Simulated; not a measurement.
# FeS3Os, r2SCAN: a self-consistent calculation at fixed positions

Program: an electronic-structure code (development build), plane waves with its own PAW datasets. The cell is a known structure type with other elements put in, at an estimated volume. It was generated, and needn't be a real material.

## Input

Lengths are in Å, energies in eV and positions fractional. Keys for the starting density, mixing and convergence are left out.

```yaml
crystal:
  lattice:
    - [4.225505, 0.0, 0.0]
    - [0.0, 4.225505, 0.0]
    - [0.0, 0.0, 4.225505]
  atoms:
    - { symbol: Fe, position: [0.5, 0.5, 0.5] }
    - { symbol: S, position: [0.5, 0.5, 0.0] }
    - { symbol: S, position: [0.0, 0.5, 0.5] }
    - { symbol: S, position: [0.5, 0.0, 0.5] }
    - { symbol: Os, position: [0.0, 0.0, 0.0] }
kpoints:
  mp_grid: { grid: [4, 4, 4], shift: [0.5, 0.5, 0.5] }
magnetization:
  spin_polarized: true
  magnetic_field: -20.83
scf:
  occupations: { method: gaussian, width: 0.0904 }
hamiltonian:
  pseudopotentials: { kind: paw }
  xc: r2scan
basis:
  ecutwfc: 500
```

## Result

- Free energy: -18594.8136 eV per cell, -3718.9627 eV per atom (its zero depends on the PAW datasets)
- Energy extrapolated to zero smearing: -18594.8063 eV per cell
- Valence electrons: 50
- k-points at the start of the run: 4
- Spin: collinear
- Total spin moment of the cell: about -0.5 μB

Electrons near each atom are the smooth valence density's integral over a sphere (radii in Å: Fe 1.40, S 1.32, Os 1.40). The spheres may overlap, only waves up to 11 Å⁻¹ are summed, and the values aren't ionic charges. The spin moments are the program's own, from other spheres that don't overlap.

| Atom | Electrons | Spin moment, μB |
|---|---|---|
| Fe 1 | 17.24 | -1.93 |
| S 2 | 5.56 | -0.07 |
| S 3 | 5.56 | -0.07 |
| S 4 | 5.56 | -0.07 |
| Os 5 | 14.25 | 1.74 |

Long-wave Fourier components of the smooth valence density, as its integral over the cell times exp(-iG·r), in electrons:

| h k l | d, Å | Re | Im |
|---|---|---|---|
| 0 0 1 | 4.226 | -5.43 | 0.00 |
| 0 1 0 | 4.226 | -5.43 | 0.00 |
| 1 0 0 | 4.226 | -5.43 | 0.00 |
| 0 1 1 | 2.988 | 17.8 | 0.00 |
| 0 1 -1 | 2.988 | 17.8 | 0.00 |
| 1 0 1 | 2.988 | 17.8 | 0.00 |
| 1 0 -1 | 2.988 | 17.8 | 0.00 |
| 1 1 0 | 2.988 | 17.8 | 0.00 |
| 1 -1 0 | 2.988 | 17.8 | 0.00 |
| 1 1 1 | 2.440 | 2.03 | 0.00 |
| 1 1 -1 | 2.440 | 2.03 | 0.00 |
| 1 -1 1 | 2.440 | 2.03 | 0.00 |
| 1 -1 -1 | 2.440 | 2.03 | 0.00 |
| 0 0 2 | 2.113 | 17.6 | 0.00 |

This state isn't known to be the ground state.
